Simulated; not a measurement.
# LuFe2O4, PBEsol with spin-orbit coupling: a self-consistent calculation at fixed positions

Program: an electronic-structure code (development build), plane waves with its own PAW datasets. The cell is strained, with displaced atoms. It was generated, and needn't be a real material.

## Input

Lengths are in Å, energies in eV and positions fractional. Keys for the starting density, mixing and convergence are left out.

```yaml
crystal:
  lattice:
    - [3.456268, 0.010887, -0.088893]
    - [-1.718706, 3.006008, 0.107378]
    - [-0.224002, -1.829657, 8.217]
  atoms:
    - { symbol: Lu, position: [0.965344, 0.988209, 0.004791] }
    - { symbol: Fe, position: [0.24002, 0.381605, 0.653517], spin: 4, spin_axis: [-0.0266, -0.21727, 0.97575] }
    - { symbol: Fe, position: [0.769589, 0.594822, 0.344557], spin: 4, spin_axis: [-0.0266, -0.21727, 0.97575] }
    - { symbol: O, position: [0.128532, 0.227727, 0.384047] }
    - { symbol: O, position: [0.833812, 0.75044, 0.632587] }
    - { symbol: O, position: [0.303014, 0.584484, 0.853945] }
    - { symbol: O, position: [0.713664, 0.43554, 0.110509] }
kpoints:
  mp_grid: { grid: [6, 6, 3], shift: [0.0, 0.5, 0.0] }
magnetization:
  noncollinear: true
  spin_orbit: true
scf:
  occupations: { method: fermi_dirac }
hamiltonian:
  pseudopotentials: { kind: paw_fr }
  xc: pbesol
basis:
  ecutwfc: 420
```

## Result

- Free energy: -25771.9476 eV per cell, -3681.7068 eV per atom (its zero depends on the PAW datasets)
- Energy extrapolated to zero smearing: -25771.8538 eV per cell
- Valence electrons: 81
- k-points at the start of the run: 108
- Spin: spinor wavefunctions
- Total spin moment of the cell: about (-0.4, 0.8, 7.1) μB

Electrons near each atom are the smooth valence density's integral over a sphere (radii in Å: Lu 1.40, Fe 1.40, O 0.95). The spheres may overlap, only waves up to 11 Å⁻¹ are summed, and the values aren't ionic charges. The spin moments are the program's own, under a smooth weight round each atom that overlaps its neighbours', so an atom can show some of a neighbour's spin and they needn't add up to the total.

| Atom | Electrons | Spin moment (x, y, z), μB |
|---|---|---|
| Lu 1 | 23.14 | 0.00, 0.00, 0.04 |
| Fe 2 | 16.62 | -0.11, 0.20, 2.55 |
| Fe 3 | 15.77 | -0.24, 0.49, 3.42 |
| O 4 | 5.65 | -0.05, 0.09, 0.67 |
| O 5 | 5.64 | -0.03, 0.05, 0.55 |
| O 6 | 5.79 | -0.01, 0.03, 0.38 |
| O 7 | 5.79 | -0.02, 0.03, 0.24 |

Long-wave Fourier components of the smooth valence density, as its integral over the cell times exp(-iG·r), in electrons:

| h k l | d, Å | Re | Im |
|---|---|---|---|
| 0 0 1 | 8.245 | 6.07 | 0.54 |
| 0 0 2 | 4.122 | 10.2 | -1.39 |
| 1 -1 0 | 2.987 | 35.0 | 1.50 |
| 1 0 0 | 2.975 | 21.6 | 4.43 |
| 0 1 -1 | 2.972 | 18.6 | 2.77 |
| 0 1 0 | 2.953 | -7.86 | 0.50 |
| 1 0 -1 | 2.937 | -9.61 | 6.40 |
| 1 -1 1 | 2.858 | -14.3 | 3.12 |
| 1 -1 -1 | 2.761 | 21.1 | 0.58 |
| 0 0 3 | 2.748 | 37.1 | -4.11 |
| 1 0 1 | 2.678 | 28.1 | 2.30 |
| 0 1 -2 | 2.662 | 29.8 | 0.70 |
| 0 1 1 | 2.621 | 21.8 | 1.80 |
| 1 0 -2 | 2.596 | 20.0 | 4.23 |

This state isn't known to be the ground state.
